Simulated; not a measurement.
# CuLi2Sb, LDA with spin-orbit coupling: a self-consistent calculation at fixed positions

Program: an electronic-structure code (development build), plane waves with its own PAW datasets. The cell is a known structure type with other elements put in, at an estimated volume. It was generated, and needn't be a real material.

## Input

Lengths are in Å, energies in eV and positions fractional. Keys for the starting density, mixing and convergence are left out.

```yaml
crystal:
  lattice:
    - [0.0, 3.10152639, 3.10152639]
    - [3.10152639, 0.0, 3.10152639]
    - [3.10152639, 3.10152639, 0.0]
  atoms:
    - { symbol: Cu, position: [0.75, 0.75, 0.75], spin: 1, spin_axis: [0.70711, 0.70711, 0.0] }
    - { symbol: Li, position: [0.5, 0.5, 0.5] }
    - { symbol: Sb, position: [0.0, 0.0, 0.0] }
    - { symbol: Li, position: [0.25, 0.25, 0.25] }
kpoints:
  mp_grid: { grid: [5, 5, 5], shift: [0.0, 0.0, 0.0] }
magnetization:
  noncollinear: true
  spin_orbit: true
scf:
  occupations: { method: gaussian, width: 0.0669 }
hamiltonian:
  pseudopotentials: { kind: paw_fr }
  xc: lda
basis:
  ecutwfc: 420
```

## Result

- Free energy: -13299.3010 eV per cell, -3324.8252 eV per atom (its zero depends on the PAW datasets)
- Energy extrapolated to zero smearing: -13299.3010 eV per cell
- Valence electrons: 40
- k-points at the start of the run: 45
- Spin: spinor wavefunctions, with every site's spin moment under 0.01 μB

Electrons near each atom are the smooth valence density's integral over a sphere (radii in Å: Cu 1.40, Li 1.40, Sb 1.40). The spheres may overlap, only waves up to 11 Å⁻¹ are summed, and the values aren't ionic charges.

| Atom | Electrons |
|---|---|
| Cu 1 | 18.62 |
| Li 2 | 2.72 |
| Sb 3 | 13.29 |
| Li 4 | 2.97 |

Long-wave Fourier components of the smooth valence density, as its integral over the cell times exp(-iG·r), in electrons:

| h k l | d, Å | Re | Im |
|---|---|---|---|
| 0 0 1 | 3.581 | 8.17 | 13.6 |
| 0 1 0 | 3.581 | 8.17 | 13.6 |
| 1 0 0 | 3.581 | 8.17 | 13.6 |
| 1 1 1 | 3.581 | 8.17 | -13.6 |
| 0 1 1 | 3.102 | -5.65 | 0.00 |
| 1 0 1 | 3.102 | -5.65 | 0.00 |
| 1 1 0 | 3.102 | -5.65 | 0.00 |
| 0 1 -1 | 2.193 | 21.7 | 0.00 |
| 1 0 -1 | 2.193 | 21.7 | 0.00 |
| 1 1 2 | 2.193 | 21.7 | 0.00 |
| 1 2 1 | 2.193 | 21.7 | 0.00 |
| 1 -1 0 | 2.193 | 21.7 | 0.00 |
| 2 1 1 | 2.193 | 21.7 | 0.00 |
| 0 1 2 | 1.870 | 3.89 | -9.30 |

This state isn't known to be the ground state.
